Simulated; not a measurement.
# P2Pd2Zr, PBEsol: a self-consistent calculation at fixed positions

Program: an electronic-structure code (development build), plane waves with its own PAW datasets. The cell is a known structure type with other elements put in, then strained and with its atoms displaced. It was generated, and needn't be a real material.

## Input

Lengths are in Å, energies in eV and positions fractional. Keys for the starting density, mixing and convergence are left out.

```yaml
crystal:
  lattice:
    - [0.011932, 4.143847, 0.001656]
    - [4.057794, 0.011932, 0.034183]
    - [1.995695, 2.075992, -4.649573]
  atoms:
    - { symbol: P, position: [0.397493, 0.377166, 0.211465] }
    - { symbol: P, position: [0.608793, 0.617722, 0.763673] }
    - { symbol: Pd, position: [0.760516, 0.243376, 0.4957] }
    - { symbol: Pd, position: [0.269172, 0.768515, 0.488027] }
    - { symbol: Zr, position: [0.985381, 0.978626, 0.016924] }
kpoints:
  mp_grid: { grid: [5, 5, 4], shift: [0.5, 0.0, 0.5] }
magnetization:
  spin_polarized: false
scf:
  occupations: { method: methfessel_paxton, width: 0.0393 }
  lower_state_search: "off"
hamiltonian:
  pseudopotentials: { kind: paw }
  xc: pbesol
basis:
  ecutwfc: 420
```

## Result

- Free energy: -19425.3230 eV per cell, -3885.0646 eV per atom (its zero depends on the PAW datasets)
- Energy extrapolated to zero smearing: -19425.3229 eV per cell
- Valence electrons: 58
- k-points at the start of the run: 50
- Spin: not polarised

Electrons near each atom are the smooth valence density's integral over a sphere (radii in Å: P 1.39, Pd 1.40, Zr 1.40). The spheres may overlap, only waves up to 11 Å⁻¹ are summed, and the values aren't ionic charges.

| Atom | Electrons |
|---|---|
| P 1 | 5.15 |
| P 2 | 5.16 |
| Pd 3 | 17.68 |
| Pd 4 | 17.69 |
| Zr 5 | 9.86 |

Long-wave Fourier components of the smooth valence density, as its integral over the cell times exp(-iG·r), in electrons:

| h k l | d, Å | Re | Im |
|---|---|---|---|
| 0 0 1 | 4.667 | -20.1 | -2.36 |
| 1 0 0 | 3.788 | 2.52 | 0.85 |
| 1 0 1 | 3.786 | 3.64 | -0.33 |
| 0 1 0 | 3.744 | 5.65 | 0.85 |
| 0 1 1 | 3.698 | 1.76 | -0.19 |
| 1 1 1 | 2.908 | -13.8 | 2.75 |
| 1 -1 0 | 2.891 | -13.8 | 0.92 |
| 0 1 -1 | 2.489 | 3.53 | 1.21 |
| 1 0 -1 | 2.489 | 6.40 | 0.67 |
| 1 0 2 | 2.487 | 6.01 | -0.42 |
| 1 1 0 | 2.482 | 24.0 | -1.53 |
| 1 -1 1 | 2.470 | 24.0 | -0.75 |
| 1 1 2 | 2.454 | 24.1 | -0.44 |
| 0 1 2 | 2.449 | 5.85 | -0.18 |

This state isn't known to be the ground state.
